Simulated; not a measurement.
# B2Mg, PBE with spin-orbit coupling: a self-consistent calculation at fixed positions

Program: an electronic-structure code (development build), plane waves with its own PAW datasets. The cell is a crystal's, with a point defect. It was generated, and needn't be a real material.

## Input

Lengths are in Å, energies in eV and positions fractional. Keys for the starting density, mixing and convergence are left out.

```yaml
crystal:
  lattice:
    - [1.546933, 2.672914, 0.006274]
    - [-1.546978, 2.67294, 0.009023]
    - [-0.003134, 0.01007, 3.518096]
  atoms:
    - { symbol: B, position: [0.916792, 0.008305, 0.996954] }
    - { symbol: Mg, position: [0.348138, 0.316195, 0.49715] }
    - { symbol: B, position: [0.683204, 0.681238, 0.507737] }
kpoints:
  mp_grid: { grid: [7, 7, 5], shift: [0.0, 0.5, 0.5] }
magnetization:
  noncollinear: true
  spin_orbit: true
scf:
  occupations: { method: gaussian, width: 0.2357 }
hamiltonian:
  pseudopotentials: { kind: paw_fr }
  xc: pbe
basis:
  ecutwfc: 420
```

## Result

- Free energy: -2226.5323 eV per cell, -742.1774 eV per atom (its zero depends on the PAW datasets)
- Energy extrapolated to zero smearing: -2226.5211 eV per cell
- Valence electrons: 16
- k-points at the start of the run: 123
- Spin: spinor wavefunctions, with every site's spin moment under 0.01 μB

Electrons near each atom are the smooth valence density's integral over a sphere (radii in Å: B 1.15, Mg 1.40). The spheres may overlap, only waves up to 11 Å⁻¹ are summed, and the values aren't ionic charges.

| Atom | Electrons |
|---|---|
| B 1 | 2.34 |
| Mg 2 | 10.67 |
| B 3 | 3.06 |

Long-wave Fourier components of the smooth valence density, as its integral over the cell times exp(-iG·r), in electrons:

| h k l | d, Å | Re | Im |
|---|---|---|---|
| 0 0 1 | 3.518 | -7.83 | -0.02 |
| 0 1 0 | 2.678 | -2.16 | -5.14 |
| 1 0 0 | 2.678 | -3.50 | -3.86 |
| 1 1 0 | 2.673 | -3.29 | 5.37 |
| 0 1 1 | 2.135 | 3.05 | 4.88 |
| 1 1 1 | 2.134 | 4.01 | -4.36 |
| 1 0 1 | 2.132 | 4.01 | 4.61 |
| 1 0 -1 | 2.129 | 4.24 | 4.49 |
| 0 1 -1 | 2.126 | 3.27 | 4.80 |
| 1 1 -1 | 2.123 | 3.78 | -4.44 |
| 0 0 2 | 1.759 | 5.64 | 0.17 |
| 1 -1 0 | 1.547 | 4.69 | -0.86 |
| 1 2 0 | 1.544 | 4.73 | 0.59 |
| 2 1 0 | 1.544 | 4.73 | -0.30 |

This state isn't known to be the ground state.
